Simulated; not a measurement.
# Cs2Sm2Cd2Te6, a composed functional: a self-consistent calculation at fixed positions

Program: an electronic-structure code (development build), plane waves with its own PAW datasets. The cell is strained, with displaced atoms. It was generated, and needn't be a real material.

## Input

Lengths are in Å, energies in eV and positions fractional. Keys for the starting density, mixing and convergence are left out.

```yaml
crystal:
  lattice:
    - [4.381002, 0.047029, 0.025971]
    - [2.103604, -8.086402, -0.102486]
    - [-0.067936, -0.163473, -11.509367]
  atoms:
    - { symbol: Cs, position: [0.235954, 0.49668, 0.257033] }
    - { symbol: Cs, position: [0.79438, 0.478964, 0.749579] }
    - { symbol: Sm, position: [0.488089, 0.984139, 0.50359] }
    - { symbol: Sm, position: [0.483497, 0.010747, 0.997409] }
    - { symbol: Cd, position: [0.974369, 0.087969, 0.264569] }
    - { symbol: Cd, position: [0.039952, 0.914802, 0.75163] }
    - { symbol: Te, position: [0.599267, 0.870574, 0.266271] }
    - { symbol: Te, position: [0.435433, 0.130365, 0.757522] }
    - { symbol: Te, position: [0.895584, 0.220567, 0.447241] }
    - { symbol: Te, position: [0.125129, 0.754925, 0.963181] }
    - { symbol: Te, position: [0.108204, 0.76455, 0.551518] }
    - { symbol: Te, position: [0.846405, 0.252172, 0.05877] }
kpoints:
  mp_grid: { grid: [4, 3, 2], shift: [0.0, 0.5, 0.5] }
magnetization:
  spin_polarized: false
scf:
  occupations: { method: fermi_dirac }
  lower_state_search: "off"
hamiltonian:
  pseudopotentials: { kind: paw }
  xc: { exchange: { b88: 0.21, rpbe: 0.79 }, correlation: lyp }
basis:
  ecutwfc: 420
```

## Result

- Free energy: -86308.9423 eV per cell, -7192.4119 eV per atom (its zero depends on the PAW datasets)
- Energy extrapolated to zero smearing: -86308.4945 eV per cell
- Valence electrons: 186
- k-points at the start of the run: 12
- Spin: not polarised

Electrons near each atom are the smooth valence density's integral over a sphere (radii in Å: Cs 1.40, Sm 1.40, Cd 1.40, Te 1.40). The spheres may overlap, only waves up to 11 Å⁻¹ are summed, and the values aren't ionic charges.

| Atom | Electrons |
|---|---|
| Cs 1 | 6.71 |
| Cs 2 | 6.71 |
| Sm 3 | 13.88 |
| Sm 4 | 13.76 |
| Cd 5 | 19.06 |
| Cd 6 | 18.90 |
| Te 7 | 14.31 |
| Te 8 | 14.33 |
| Te 9 | 14.44 |
| Te 10 | 14.26 |
| Te 11 | 14.36 |
| Te 12 | 14.29 |

Long-wave Fourier components of the smooth valence density, as the integral over the cell of the density times exp(-iG·r), in electrons:

| h k l | d, Å | Re | Im |
|---|---|---|---|
| 0 0 1 | 11.505 | -2.58 | -1.42 |
| 0 1 0 | 8.106 | 70.2 | -0.83 |
| 0 1 1 | 6.716 | -19.8 | -1.95 |
| 0 1 -1 | 6.540 | 9.92 | -2.97 |
| 0 0 2 | 5.753 | -4.43 | 5.08 |
| 0 1 2 | 4.755 | -6.06 | 9.69 |
| 0 1 -2 | 4.630 | -9.39 | -2.20 |
| 1 0 0 | 4.251 | 24.2 | -0.17 |
| 1 1 0 | 4.206 | 19.7 | 0.41 |
| 0 2 0 | 4.053 | -1.85 | 0.84 |
| 1 0 -1 | 4.012 | -22.6 | 1.51 |
| 1 0 1 | 3.964 | 14.8 | -1.82 |
| 1 1 -1 | 3.955 | 18.0 | 4.18 |
| 1 1 1 | 3.946 | -16.8 | 2.27 |

This state isn't known to be the ground state. Spin polarisation was switched off, and a magnetic state may lie much lower.
